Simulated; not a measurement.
# OH2, a composed functional: a self-consistent calculation at fixed positions

Program: an electronic-structure code (development build), plane waves with its own PAW datasets. The system is an isolated atom, molecule or cluster in a periodic box.

## Input

Lengths are in Å, energies in eV and positions fractional. Keys for the starting density, mixing and convergence are left out.

```yaml
crystal:
  lattice:
    - [11.010027, 0.0, 0.0]
    - [0.0, 10.184496, 0.0]
    - [0.0, 0.0, 9.982973]
  atoms:
    - { symbol: O, position: [0.485070984, 0.525547086, 0.526076943], spin: 1.0 }
    - { symbol: H, position: [0.436959361, 0.474452914, 0.473923057] }
    - { symbol: H, position: [0.563040639, 0.487361049, 0.516253669] }
kpoints:
  mp_grid: { grid: [1, 1, 1], shift: [0.0, 0.0, 0.0] }
magnetization:
  spin_polarized: true
scf:
  occupations: { method: gaussian, width: 0.041 }
hamiltonian:
  pseudopotentials: { kind: paw }
  xc: { exchange: { rpbe: 0.83, b88: 0.17 }, correlation: pbesol }
basis:
  ecutwfc: 420
total_charge: -1
```

## Result

- Free energy: -604.1726 eV per cell, -201.3909 eV per atom (its zero depends on the PAW datasets)
- Energy extrapolated to zero smearing: -604.1690 eV per cell
- Valence electrons: 9
- k-points at the start of the run: 1
- Spin: collinear, with every site's spin moment under 0.01 μB

Electrons near each atom are the smooth valence density's integral over a sphere (radii in Å: O 0.95, H 0.66). The spheres may overlap, only waves up to 11 Å⁻¹ are summed, and the values aren't ionic charges.

| Atom | Electrons |
|---|---|
| O 1 | 6.04 |
| H 2 | 1.23 |
| H 3 | 1.11 |

Long-wave Fourier components of the smooth valence density, as its integral over the cell times exp(-iG·r), in electrons:

| h k l | d, Å | Re | Im |
|---|---|---|---|
| 1 0 0 | 11.010 | -7.70 | -0.54 |
| 0 1 0 | 10.184 | -7.75 | 0.71 |
| 0 0 1 | 9.983 | -7.74 | 0.91 |
| 1 1 0 | 7.476 | 7.41 | -0.26 |
| 1 -1 0 | 7.476 | 7.25 | 1.37 |
| 1 0 1 | 7.396 | 7.36 | -0.40 |
| 1 0 -1 | 7.396 | 7.29 | 1.50 |
| 0 1 1 | 7.129 | 7.14 | -1.72 |
| 0 1 -1 | 7.129 | 7.49 | 0.15 |
| 1 1 1 | 5.984 | -6.93 | 1.21 |
| 1 1 -1 | 5.984 | -7.16 | -0.69 |
| 1 -1 1 | 5.984 | -7.09 | -0.43 |
| 1 -1 -1 | 5.984 | -6.70 | -2.22 |
| 2 0 0 | 5.505 | 6.71 | 1.10 |

This state isn't known to be the ground state.
